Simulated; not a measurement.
# Sr2C4H8, a composed functional: a self-consistent calculation at fixed positions

Program: an electronic-structure code (development build), plane waves with its own PAW datasets. The cell is a known structure type with other elements put in, at an estimated volume. It was generated, and needn't be a real material.

## Input

Lengths are in Å, energies in eV and positions fractional. Keys for the starting density, mixing and convergence are left out.

```yaml
crystal:
  lattice:
    - [0.0, 5.393476, 0.0]
    - [5.393476, 0.0, 0.0]
    - [2.696738, 2.696738, -5.397434]
  atoms:
    - { symbol: Sr, position: [0.0, 0.0, 0.0] }
    - { symbol: Sr, position: [0.75, 0.25, 0.5] }
    - { symbol: C, position: [0.24, 0.24, 0.52] }
    - { symbol: C, position: [0.99, 0.49, 0.02] }
    - { symbol: C, position: [0.51, 0.01, 0.98] }
    - { symbol: C, position: [0.76, 0.76, 0.48] }
    - { symbol: H, position: [0.86, 0.7, 0.6] }
    - { symbol: H, position: [0.45, 0.79, 0.1] }
    - { symbol: H, position: [0.54, 0.7, 0.6] }
    - { symbol: H, position: [0.45, 0.11, 0.1] }
    - { symbol: H, position: [0.89, 0.55, 0.9] }
    - { symbol: H, position: [0.3, 0.14, 0.4] }
    - { symbol: H, position: [0.21, 0.55, 0.9] }
    - { symbol: H, position: [0.3, 0.46, 0.4] }
kpoints:
  mp_grid: { grid: [4, 4, 4], shift: [0.0, 0.0, 0.0] }
magnetization:
  spin_polarized: false
scf:
  occupations: { method: fermi_dirac, width: 0.0715 }
  lower_state_search: "off"
hamiltonian:
  pseudopotentials: { kind: paw }
  xc: { exchange: { rpw86: 0.78, slater: 0.22 }, correlation: pbe }
basis:
  ecutwfc: 420
```

## Result

- Free energy: -8208.4757 eV per cell, -586.3197 eV per atom (its zero depends on the PAW datasets)
- Energy extrapolated to zero smearing: -8208.4264 eV per cell
- Valence electrons: 44
- k-points at the start of the run: 13
- Spin: not polarised

Electrons near each atom are the smooth valence density's integral over a sphere (radii in Å: Sr 1.40, C 1.06, H 0.66). The spheres may overlap, only waves up to 11 Å⁻¹ are summed, and the values aren't ionic charges.

| Atom | Electrons |
|---|---|
| Sr 1 | 8.15 |
| Sr 2 | 8.15 |
| C 3 | 4.05 |
| C 4 | 4.05 |
| C 5 | 4.05 |
| C 6 | 4.05 |
| H 7 | 0.89 |
| H 8 | 0.89 |
| H 9 | 0.89 |
| H 10 | 0.89 |
| H 11 | 0.89 |
| H 12 | 0.89 |
| H 13 | 0.89 |
| H 14 | 0.89 |

Long-wave Fourier components of the smooth valence density, as its integral over the cell times exp(-iG·r), in electrons:

| h k l | d, Å | Re | Im |
|---|---|---|---|
| 0 1 0 | 4.825 | 6.04 | -6.04 |
| 0 1 1 | 4.825 | 6.04 | 6.04 |
| 1 0 0 | 4.825 | 6.04 | 6.04 |
| 1 0 1 | 4.825 | 6.04 | -6.04 |
| 1 1 0 | 3.115 | -2.57 | 0.00 |
| 1 1 2 | 3.115 | -2.57 | 0.00 |
| 1 -1 1 | 3.115 | -2.57 | 0.00 |
| 1 -1 -1 | 3.115 | -2.57 | 0.00 |
| 0 1 2 | 2.993 | 4.73 | -4.73 |
| 0 1 -1 | 2.993 | 4.73 | 4.73 |
| 1 0 2 | 2.993 | 4.73 | 4.73 |
| 1 0 -1 | 2.993 | 4.73 | -4.73 |
| 0 0 2 | 2.699 | 17.4 | 0.00 |
| 0 2 1 | 2.697 | 18.3 | 0.00 |

This state isn't known to be the ground state.
